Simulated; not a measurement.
# AgY, PBE: a self-consistent calculation at fixed positions

Program: an electronic-structure code (development build), plane waves with its own PAW datasets. The cell matches entry 1509564 of the Crystallography Open Database, at 0.983 times its volume per atom.

## Input

Lengths are in Å, energies in eV and positions fractional. Keys for the starting density, mixing and convergence are left out.

```yaml
crystal:
  lattice:
    - [3.58977451, 0.0, 0.0]
    - [0.0, 3.58977451, 0.0]
    - [0.0, 0.0, 3.58977451]
  atoms:
    - { symbol: Ag, position: [0.0, 0.0, 0.0] }
    - { symbol: "Y", position: [0.5, 0.5, 0.5] }
kpoints:
  mp_grid: { grid: [5, 5, 5], shift: [0.0, 0.0, 0.0] }
magnetization:
  spin_polarized: false
scf:
  occupations: { method: fermi_dirac }
  lower_state_search: "off"
hamiltonian:
  pseudopotentials: { kind: paw }
  xc: pbe
basis:
  ecutwfc: 420
```

## Result

- Free energy: -11439.9613 eV per cell, -5719.9807 eV per atom (its zero depends on the PAW datasets)
- Energy extrapolated to zero smearing: -11439.9440 eV per cell
- Valence electrons: 30
- k-points at the start of the run: 10
- Spin: not polarised

Electrons near each atom are the smooth valence density's integral over a sphere (radii in Å: Ag 1.40, Y 1.40). The spheres may overlap, only waves up to 11 Å⁻¹ are summed, and the values aren't ionic charges.

| Atom | Electrons |
|---|---|
| Ag 1 | 18.16 |
| Y 2 | 8.84 |

Long-wave Fourier components of the smooth valence density, as its integral over the cell times exp(-iG·r), in electrons:

| h k l | d, Å | Re | Im |
|---|---|---|---|
| 0 0 1 | 3.590 | 7.92 | 0.00 |
| 0 1 0 | 3.590 | 7.92 | 0.00 |
| 1 0 0 | 3.590 | 7.92 | 0.00 |
| 0 1 1 | 2.538 | 15.1 | 0.00 |
| 0 1 -1 | 2.538 | 15.1 | 0.00 |
| 1 0 1 | 2.538 | 15.1 | 0.00 |
| 1 0 -1 | 2.538 | 15.1 | 0.00 |
| 1 1 0 | 2.538 | 15.1 | 0.00 |
| 1 -1 0 | 2.538 | 15.1 | 0.00 |
| 1 1 1 | 2.073 | 5.52 | 0.00 |
| 1 1 -1 | 2.073 | 5.52 | 0.00 |
| 1 -1 1 | 2.073 | 5.52 | 0.00 |
| 1 -1 -1 | 2.073 | 5.52 | 0.00 |
| 0 0 2 | 1.795 | 9.25 | 0.00 |

This state isn't known to be the ground state.
